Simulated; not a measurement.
# Rb2SeBr6, r2SCAN: a self-consistent calculation at fixed positions

Program: an electronic-structure code (development build), plane waves with its own PAW datasets. The cell is a known structure type with other elements put in, at an estimated volume. It was generated, and needn't be a real material.

## Input

Lengths are in Å, energies in eV and positions fractional. Keys for the starting density, mixing and convergence are left out.

```yaml
crystal:
  lattice:
    - [0.0, 5.281223, 5.281223]
    - [5.281223, 0.0, 5.281223]
    - [5.281223, 5.281223, 0.0]
  atoms:
    - { symbol: Rb, position: [0.25, 0.25, 0.25], spin: 0.1111 }
    - { symbol: Rb, position: [0.75, 0.75, 0.75], spin: 0.1111 }
    - { symbol: Se, position: [0.0, 0.0, 0.0], spin: 0.1111 }
    - { symbol: Br, position: [0.755, 0.245, 0.245], spin: 0.1111 }
    - { symbol: Br, position: [0.245, 0.755, 0.245], spin: 0.1111 }
    - { symbol: Br, position: [0.245, 0.755, 0.755], spin: 0.1111 }
    - { symbol: Br, position: [0.755, 0.245, 0.755], spin: 0.1111 }
    - { symbol: Br, position: [0.245, 0.245, 0.755], spin: 0.1111 }
    - { symbol: Br, position: [0.755, 0.755, 0.245], spin: 0.1111 }
kpoints:
  mp_grid: { grid: [3, 3, 3], shift: [0.0, 0.0, 0.0] }
magnetization:
  spin_polarized: true
scf:
  occupations: { method: fermi_dirac, width: 0.0646 }
hamiltonian:
  pseudopotentials: { kind: paw }
  xc: r2scan
basis:
  ecutwfc: 500
total_charge: 1.0
```

## Result

- Free energy: -28803.0083 eV per cell, -3200.3343 eV per atom (its zero depends on the PAW datasets)
- Energy extrapolated to zero smearing: -28802.9518 eV per cell
- Valence electrons: 75
- k-points at the start of the run: 4
- Spin: collinear, with every site's spin moment under 0.01 μB

Electrons near each atom are the smooth valence density's integral over a sphere (radii in Å: Rb 1.40, Se 1.40, Br 1.40). The spheres may overlap, only waves up to 11 Å⁻¹ are summed, and the values aren't ionic charges.

| Atom | Electrons |
|---|---|
| Rb 1 | 7.41 |
| Rb 2 | 7.41 |
| Se 3 | 14.68 |
| Br 4 | 5.96 |
| Br 5 | 5.96 |
| Br 6 | 5.96 |
| Br 7 | 5.96 |
| Br 8 | 5.96 |
| Br 9 | 5.96 |

Long-wave Fourier components of the smooth valence density, as its integral over the cell times exp(-iG·r), in electrons:

| h k l | d, Å | Re | Im |
|---|---|---|---|
| 0 0 1 | 6.098 | 15.2 | 0.00 |
| 0 1 0 | 6.098 | 15.2 | 0.00 |
| 1 0 0 | 6.098 | 15.2 | 0.00 |
| 1 1 1 | 6.098 | 15.2 | 0.00 |
| 0 1 1 | 5.281 | 10.7 | 0.00 |
| 1 0 1 | 5.281 | 10.7 | 0.00 |
| 1 1 0 | 5.281 | 10.7 | 0.00 |
| 0 1 -1 | 3.734 | 14.5 | 0.00 |
| 1 0 -1 | 3.734 | 14.5 | 0.00 |
| 1 1 2 | 3.734 | 14.5 | 0.00 |
| 1 2 1 | 3.734 | 14.5 | 0.00 |
| 1 -1 0 | 3.734 | 14.5 | 0.00 |
| 2 1 1 | 3.734 | 14.5 | 0.00 |
| 0 1 2 | 3.185 | 10.8 | 0.00 |

This state isn't known to be the ground state.
